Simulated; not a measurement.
# Al2O8Be2, PBE: a self-consistent calculation at fixed positions

Program: an electronic-structure code (development build), plane waves with its own PAW datasets. The cell is a crystal's, with a point defect. It was generated, and needn't be a real material.

## Input

Lengths are in Å, energies in eV and positions fractional. Keys for the starting density, mixing and convergence are left out.

```yaml
crystal:
  lattice:
    - [4.335286, 2.774507, 0.010648]
    - [4.36419, -2.820454, 0.012484]
    - [0.162483, 0.000541, -4.332931]
  atoms:
    - { symbol: Al, position: [0.252389, 0.278901, 0.516049] }
    - { symbol: O, position: [0.720372, 0.726641, 0.49512] }
    - { symbol: Be, position: [0.749258, 0.232569, 0.980644] }
    - { symbol: Be, position: [0.236619, 0.780941, 0.979124] }
    - { symbol: O, position: [0.400813, 0.886305, 0.703961] }
    - { symbol: O, position: [0.119465, 0.587306, 0.301241] }
    - { symbol: Al, position: [0.617311, 0.090242, 0.279808] }
    - { symbol: O, position: [0.87841, 0.410543, 0.685911] }
    - { symbol: O, position: [0.100472, 0.10487, 0.223296] }
    - { symbol: O, position: [0.922621, 0.895089, 0.761514] }
    - { symbol: O, position: [0.381181, 0.4177, 0.81636] }
    - { symbol: O, position: [0.582024, 0.618099, 0.208709] }
kpoints:
  mp_grid: { grid: [4, 4, 4], shift: [0.0, 0.0, 0.5] }
magnetization:
  spin_polarized: true
scf:
  occupations: { method: methfessel_paxton, width: 0.0335 }
hamiltonian:
  pseudopotentials: { kind: paw }
  xc: pbe
total_charge: -1
basis:
  ecutwfc: 420
```

## Result

- Free energy: -5775.1927 eV per cell, -481.2661 eV per atom (its zero depends on the PAW datasets)
- Energy extrapolated to zero smearing: -5775.1927 eV per cell
- Valence electrons: 59
- k-points at the start of the run: 32
- Spin: collinear
- Total spin moment of the cell: about 1.0 μB

Electrons near each atom are the smooth valence density's integral over a sphere (radii in Å: Al 1.40, O 0.95, Be 1.31). The spheres may overlap, only waves up to 11 Å⁻¹ are summed, and the values aren't ionic charges. The spin moments are the program's own, from other spheres that don't overlap.

| Atom | Electrons | Spin moment, μB |
|---|---|---|
| Al 1 | 4.52 | 0.00 |
| O 2 | 5.43 | -0.01 |
| Be 3 | 2.87 | 0.00 |
| Be 4 | 3.39 | 0.00 |
| O 5 | 5.63 | -0.01 |
| O 6 | 5.63 | 0.34 |
| Al 7 | 2.61 | 0.01 |
| O 8 | 5.60 | 0.09 |
| O 9 | 5.63 | 0.14 |
| O 10 | 5.56 | 0.09 |
| O 11 | 5.71 | 0.10 |
| O 12 | 5.51 | 0.06 |

Long-wave Fourier components of the smooth valence density, as its integral over the cell times exp(-iG·r), in electrons:

| h k l | d, Å | Re | Im |
|---|---|---|---|
| 0 1 0 | 4.727 | -4.65 | 7.09 |
| 1 0 0 | 4.683 | 2.05 | -0.34 |
| 1 1 0 | 4.347 | -1.29 | -5.35 |
| 0 0 1 | 4.333 | -4.88 | 3.66 |
| 0 1 1 | 3.224 | 1.87 | -2.00 |
| 1 0 1 | 3.211 | -4.40 | -6.21 |
| 0 1 -1 | 3.166 | 0.02 | -7.31 |
| 1 0 -1 | 3.150 | 0.83 | -1.75 |
| 1 1 1 | 3.124 | 4.19 | 3.01 |
| 1 1 -1 | 3.017 | 11.4 | 2.93 |
| 1 -1 0 | 2.797 | 7.20 | 1.81 |
| 1 2 0 | 2.584 | 1.72 | -6.67 |
| 2 1 0 | 2.562 | 4.83 | 0.98 |
| 0 2 0 | 2.364 | 3.97 | 2.38 |

This state isn't known to be the ground state.
